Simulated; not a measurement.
# S6Na4Sn2, a composed functional: a self-consistent calculation at fixed positions

Program: an electronic-structure code (development build), plane waves with its own PAW datasets. The cell is a known structure type with other elements put in, at an estimated volume. It was generated, and needn't be a real material.

## Input

Lengths are in Å, energies in eV and positions fractional. Keys for the starting density, mixing and convergence are left out.

```yaml
crystal:
  lattice:
    - [7.234451, 0.0, 0.0]
    - [3.617226, -6.319951, 0.0]
    - [0.0, 0.0, -5.719993]
  atoms:
    - { symbol: S, position: [0.421, 0.726, 0.0] }
    - { symbol: S, position: [0.579, 0.274, 0.5] }
    - { symbol: S, position: [0.853, 0.726, 0.5] }
    - { symbol: S, position: [0.147, 0.274, 0.0] }
    - { symbol: Na, position: [0.503, 0.66, 0.445] }
    - { symbol: Na, position: [0.497, 0.34, 0.945] }
    - { symbol: Na, position: [0.837, 0.66, 0.945] }
    - { symbol: Na, position: [0.163, 0.34, 0.445] }
    - { symbol: Sn, position: [0.14, 0.0, 0.875] }
    - { symbol: Sn, position: [0.86, 0.0, 0.375] }
    - { symbol: S, position: [0.14, 0.0, 0.5] }
    - { symbol: S, position: [0.86, 0.0, 0.0] }
kpoints:
  mp_grid: { grid: [3, 3, 3], shift: [0.0, 0.0, 0.0] }
magnetization:
  spin_polarized: false
scf:
  occupations: { method: fermi_dirac, width: 0.0119 }
  lower_state_search: "off"
hamiltonian:
  pseudopotentials: { kind: paw }
  xc: { exchange: { pbe: 0.85, rpbe: 0.15 }, correlation: pbesol }
basis:
  ecutwfc: 420
```

## Result

- Free energy: -23459.8082 eV per cell, -1954.9840 eV per atom (its zero depends on the PAW datasets)
- Energy extrapolated to zero smearing: -23459.8082 eV per cell
- Valence electrons: 100
- k-points at the start of the run: 8
- Spin: not polarised

Electrons near each atom are the smooth valence density's integral over a sphere (radii in Å: S 1.32, Na 1.40, Sn 1.40). The spheres may overlap, only waves up to 11 Å⁻¹ are summed, and the values aren't ionic charges.

| Atom | Electrons |
|---|---|
| S 1 | 5.61 |
| S 2 | 5.61 |
| S 3 | 5.61 |
| S 4 | 5.61 |
| Na 5 | 8.41 |
| Na 6 | 8.41 |
| Na 7 | 8.41 |
| Na 8 | 8.41 |
| Sn 9 | 13.30 |
| Sn 10 | 13.30 |
| S 11 | 5.89 |
| S 12 | 5.89 |

Long-wave Fourier components of the smooth valence density, as its integral over the cell times exp(-iG·r), in electrons:

| h k l | d, Å | Re | Im |
|---|---|---|---|
| 0 1 0 | 6.320 | 13.4 | 0.00 |
| 1 1 0 | 6.279 | 10.9 | 0.00 |
| 1 0 0 | 6.279 | 10.9 | 0.00 |
| 1 0 1 | 4.228 | 6.83 | -3.68 |
| 1 0 -1 | 4.228 | -6.83 | -3.68 |
| 1 1 1 | 4.228 | 6.83 | -3.68 |
| 1 1 -1 | 4.228 | -6.83 | -3.68 |
| 1 2 0 | 3.641 | 33.1 | 0.00 |
| 1 -1 0 | 3.641 | 33.1 | 0.00 |
| 2 1 0 | 3.617 | -32.2 | 0.00 |
| 0 2 0 | 3.160 | -0.44 | 0.00 |
| 2 2 0 | 3.139 | 4.87 | 0.00 |
| 2 0 0 | 3.139 | 4.87 | 0.00 |
| 1 2 1 | 3.071 | 16.9 | -17.2 |

This state isn't known to be the ground state.
